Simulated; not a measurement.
# O4Co2Nb2, PBE +U: a self-consistent calculation at fixed positions

Program: an electronic-structure code (development build), plane waves with its own PAW datasets. The cell is a known structure type with other elements put in, at an estimated volume. It was generated, and needn't be a real material.

## Input

Lengths are in Å, energies in eV and positions fractional. Keys for the starting density, mixing and convergence are left out.

```yaml
crystal:
  lattice:
    - [0.0, 2.76293176, 0.0]
    - [2.57455041, -1.38146588, 0.0]
    - [-1.36666674, 2.76293176, -10.11658041]
  atoms:
    - { symbol: O, position: [0.278, 0.761, 0.1025] }
    - { symbol: O, position: [0.278, 0.761, 0.6025] }
    - { symbol: O, position: [0.722, 0.239, 0.3975] }
    - { symbol: O, position: [0.722, 0.239, 0.8975] }
    - { symbol: Co, position: [0.0, 0.0, 0.0] }
    - { symbol: Co, position: [0.0, 0.0, 0.5] }
    - { symbol: Nb, position: [0.5, 0.5, 0.25] }
    - { symbol: Nb, position: [0.5, 0.5, 0.75] }
kpoints:
  mp_grid: { grid: [7, 7, 2], shift: [0.5, 0.5, 0.0] }
magnetization:
  spin_polarized: true
scf:
  occupations: { method: fermi_dirac }
hamiltonian:
  pseudopotentials: { kind: paw }
  xc: pbe
  hubbard:
    projectors: all-electron-ortho-atomic
    sites:
      - { species: Co, l: d, u_eff: 1.9 }
      - { species: Nb, l: d, u_eff: 2.25 }
      - { species: O, l: p, u_eff: 4.71 }
basis:
  ecutwfc: 420
```

## Result

- Free energy: -21609.7393 eV per cell, -2701.2174 eV per atom (its zero depends on the PAW datasets)
- Energy extrapolated to zero smearing: -21609.7006 eV per cell
- Valence electrons: 84
- k-points at the start of the run: 50 (the crystal's symmetry wasn't imposed)
- Spin: collinear
- Total spin moment of the cell: about 0.0 μB

Electrons near each atom are the smooth valence density's integral over a sphere (radii in Å: O 0.95, Co 1.39, Nb 1.40). The spheres may overlap, only waves up to 11 Å⁻¹ are summed, and the values aren't ionic charges. The spin moments are the program's own, from other spheres that don't overlap.

| Atom | Electrons | Spin moment, μB |
|---|---|---|
| O 1 | 5.95 | -0.10 |
| O 2 | 5.95 | 0.10 |
| O 3 | 5.95 | 0.10 |
| O 4 | 5.95 | -0.10 |
| Co 5 | 17.80 | -2.33 |
| Co 6 | 17.80 | 2.33 |
| Nb 7 | 11.71 | 0.00 |
| Nb 8 | 11.71 | 0.00 |

Long-wave Fourier components of the smooth valence density, as its integral over the cell times exp(-iG·r), in electrons:

| h k l | d, Å | Re | Im |
|---|---|---|---|
| 0 0 2 | 5.058 | 16.0 | 0.00 |
| 0 1 0 | 2.551 | 12.9 | 0.00 |
| 0 0 4 | 2.529 | 20.8 | 0.00 |
| 0 1 -2 | 2.412 | 18.0 | 0.00 |
| 1 0 0 | 2.397 | 9.38 | 0.00 |
| 1 -1 2 | 2.397 | 9.40 | 0.00 |
| 1 0 2 | 2.329 | 16.6 | 0.00 |
| 1 -1 0 | 2.329 | 16.6 | 0.00 |
| 0 1 2 | 2.164 | 42.3 | 0.00 |
| 1 0 -2 | 2.034 | 38.4 | 0.00 |
| 1 -1 4 | 2.034 | 38.4 | 0.00 |
| 0 1 -4 | 1.930 | 4.70 | 0.00 |
| 1 -1 -2 | 1.914 | 7.34 | 0.00 |
| 1 0 4 | 1.914 | 7.31 | 0.00 |

This state isn't known to be the ground state.
